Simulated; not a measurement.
# Hg7O16, a composed functional: a self-consistent calculation at fixed positions

Program: an electronic-structure code (development build), plane waves with its own PAW datasets. The cell is a crystal's, with a point defect. It was generated, and needn't be a real material.

## Input

Lengths are in Å, energies in eV and positions fractional. Keys for the starting density, mixing and convergence are left out.

```yaml
crystal:
  lattice:
    - [6.127857, -0.009157, 0.087347]
    - [-0.009052, 6.06782, 0.051237]
    - [0.137916, 0.081843, 9.921798]
  atoms:
    - { symbol: Hg, position: [0.996908, 0.984382, 0.999578] }
    - { symbol: Hg, position: [0.986217, 0.998414, 0.495103] }
    - { symbol: Hg, position: [0.496827, 0.997439, 0.252287] }
    - { symbol: Hg, position: [0.519846, 0.011824, 0.755019] }
    - { symbol: Hg, position: [0.49228, 0.506307, 0.4902] }
    - { symbol: Hg, position: [0.989128, 0.509716, 0.253671] }
    - { symbol: Hg, position: [0.998229, 0.511243, 0.752444] }
    - { symbol: O, position: [0.082182, 0.060292, 0.20259] }
    - { symbol: O, position: [0.062362, 0.053304, 0.693712] }
    - { symbol: O, position: [0.441356, 0.93586, 0.459971] }
    - { symbol: O, position: [0.437178, 0.939431, 0.94114] }
    - { symbol: O, position: [0.561035, 0.410298, 0.294931] }
    - { symbol: O, position: [0.57799, 0.430095, 0.788611] }
    - { symbol: O, position: [0.935109, 0.559629, 0.057102] }
    - { symbol: O, position: [0.923649, 0.550799, 0.550602] }
    - { symbol: O, position: [0.92988, 0.929833, 0.30223] }
    - { symbol: O, position: [0.936389, 0.921384, 0.790423] }
    - { symbol: O, position: [0.575011, 0.064487, 0.045042] }
    - { symbol: O, position: [0.595388, 0.06629, 0.545401] }
    - { symbol: O, position: [0.409937, 0.564869, 0.19771] }
    - { symbol: O, position: [0.441479, 0.544702, 0.701701] }
    - { symbol: O, position: [0.074537, 0.452447, 0.44953] }
    - { symbol: O, position: [0.072686, 0.425719, 0.961152] }
kpoints:
  mp_grid: { grid: [3, 3, 2], shift: [0.5, 0.5, 0.5] }
magnetization:
  spin_polarized: false
scf:
  occupations: { method: fermi_dirac, width: 0.0176 }
  lower_state_search: "off"
hamiltonian:
  pseudopotentials: { kind: paw }
  xc: { exchange: slater, correlation: pbe }
basis:
  ecutwfc: 420
```

## Result

- Free energy: -102707.5099 eV per cell, -4465.5439 eV per atom (its zero depends on the PAW datasets)
- Energy extrapolated to zero smearing: -102707.5037 eV per cell
- Valence electrons: 236
- k-points at the start of the run: 9
- Spin: not polarised

Electrons near each atom are the smooth valence density's integral over a sphere (radii in Å: Hg 1.40, O 0.95). The spheres may overlap, only waves up to 11 Å⁻¹ are summed, and the values aren't ionic charges.

| Atom | Electrons |
|---|---|
| Hg 1 | 18.45 |
| Hg 2 | 18.65 |
| Hg 3 | 18.50 |
| Hg 4 | 18.65 |
| Hg 5 | 18.56 |
| Hg 6 | 18.64 |
| Hg 7 | 18.50 |
| O 8 | 5.44 |
| O 9 | 5.58 |
| O 10 | 5.49 |
| O 11 | 5.50 |
| O 12 | 5.39 |
| O 13 | 5.54 |
| O 14 | 5.52 |
| O 15 | 5.54 |
| O 16 | 5.51 |
| O 17 | 5.57 |
| O 18 | 5.42 |
| O 19 | 5.49 |
| O 20 | 5.27 |
| O 21 | 5.59 |
| O 22 | 5.55 |
| O 23 | 5.44 |

Long-wave Fourier components of the smooth valence density, as its integral over the cell times exp(-iG·r), in electrons:

| h k l | d, Å | Re | Im |
|---|---|---|---|
| 0 0 1 | 9.918 | -19.6 | -1.60 |
| 1 0 0 | 6.126 | 17.7 | 4.90 |
| 0 1 0 | 6.067 | 17.2 | 2.83 |
| 1 0 1 | 5.279 | 12.5 | -1.97 |
| 0 1 1 | 5.215 | 17.6 | 1.53 |
| 1 0 -1 | 5.147 | 19.3 | -1.67 |
| 0 1 -1 | 5.137 | 15.5 | -0.63 |
| 0 0 2 | 4.959 | -16.7 | 3.71 |
| 1 -1 0 | 4.318 | -16.3 | -1.87 |
| 1 1 0 | 4.304 | -15.0 | 10.1 |
| 1 1 1 | 3.994 | -19.2 | -0.68 |
| 1 -1 1 | 3.971 | -15.6 | -3.46 |
| 1 -1 -1 | 3.948 | -14.9 | -3.08 |
| 1 0 2 | 3.909 | 14.9 | -3.36 |

This state isn't known to be the ground state.
